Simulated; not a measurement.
# Os4Sc2, r2SCAN with spin-orbit coupling: a self-consistent calculation at fixed positions

Program: an electronic-structure code (development build), plane waves with its own PAW datasets. The cell is a known structure type with other elements put in, at an estimated volume. It was generated, and needn't be a real material.

## Input

Lengths are in Å, energies in eV and positions fractional. Keys for the starting density, mixing and convergence are left out.

```yaml
crystal:
  lattice:
    - [0.0, 3.635048, 3.635048]
    - [3.635048, 0.0, 3.635048]
    - [3.635048, 3.635048, 0.0]
  atoms:
    - { symbol: Os, position: [0.625, 0.625, 0.625] }
    - { symbol: Os, position: [0.125, 0.625, 0.625] }
    - { symbol: Os, position: [0.625, 0.625, 0.125] }
    - { symbol: Os, position: [0.625, 0.125, 0.625] }
    - { symbol: Sc, position: [0.0, 0.0, 0.0] }
    - { symbol: Sc, position: [0.25, 0.25, 0.25] }
kpoints:
  mp_grid: { grid: [4, 4, 4], shift: [0.0, 0.0, 0.0] }
magnetization:
  noncollinear: true
  spin_orbit: true
scf:
  occupations: { method: fermi_dirac, width: 0.0686 }
hamiltonian:
  pseudopotentials: { kind: paw_fr }
  xc: r2scan
basis:
  ecutwfc: 500
```

## Result

- Free energy: -49773.9068 eV per cell, -8295.6511 eV per atom (its zero depends on the PAW datasets)
- Energy extrapolated to zero smearing: -49773.8535 eV per cell
- Valence electrons: 86
- k-points at the start of the run: 8
- Spin: spinor wavefunctions, with every site's spin moment under 0.01 μB

Electrons near each atom are the smooth valence density's integral over a sphere (radii in Å: Os 1.40, Sc 1.40). The spheres may overlap, only waves up to 11 Å⁻¹ are summed, and the values aren't ionic charges.

| Atom | Electrons |
|---|---|
| Os 1 | 15.26 |
| Os 2 | 15.26 |
| Os 3 | 15.26 |
| Os 4 | 15.26 |
| Sc 5 | 9.64 |
| Sc 6 | 9.64 |

Long-wave Fourier components of the smooth valence density, as the integral over the cell of the density times exp(-iG·r), in electrons:

| h k l | d, Å | Re | Im |
|---|---|---|---|
| 0 0 1 | 4.197 | -8.71 | 8.71 |
| 0 1 0 | 4.197 | -8.71 | 8.71 |
| 1 0 0 | 4.197 | -8.71 | 8.71 |
| 1 1 1 | 4.197 | -8.71 | -8.71 |
| 0 1 -1 | 2.570 | 10.8 | 0.00 |
| 1 0 -1 | 2.570 | 10.8 | 0.00 |
| 1 1 2 | 2.570 | 10.8 | 0.00 |
| 1 2 1 | 2.570 | 10.8 | 0.00 |
| 1 -1 0 | 2.570 | 10.8 | 0.00 |
| 2 1 1 | 2.570 | 10.8 | 0.00 |
| 0 1 2 | 2.192 | 13.0 | 13.0 |
| 0 2 1 | 2.192 | 13.0 | 13.0 |
| 1 0 2 | 2.192 | 13.0 | 13.0 |
| 1 1 -1 | 2.192 | 13.0 | -13.0 |

This state isn't known to be the ground state.
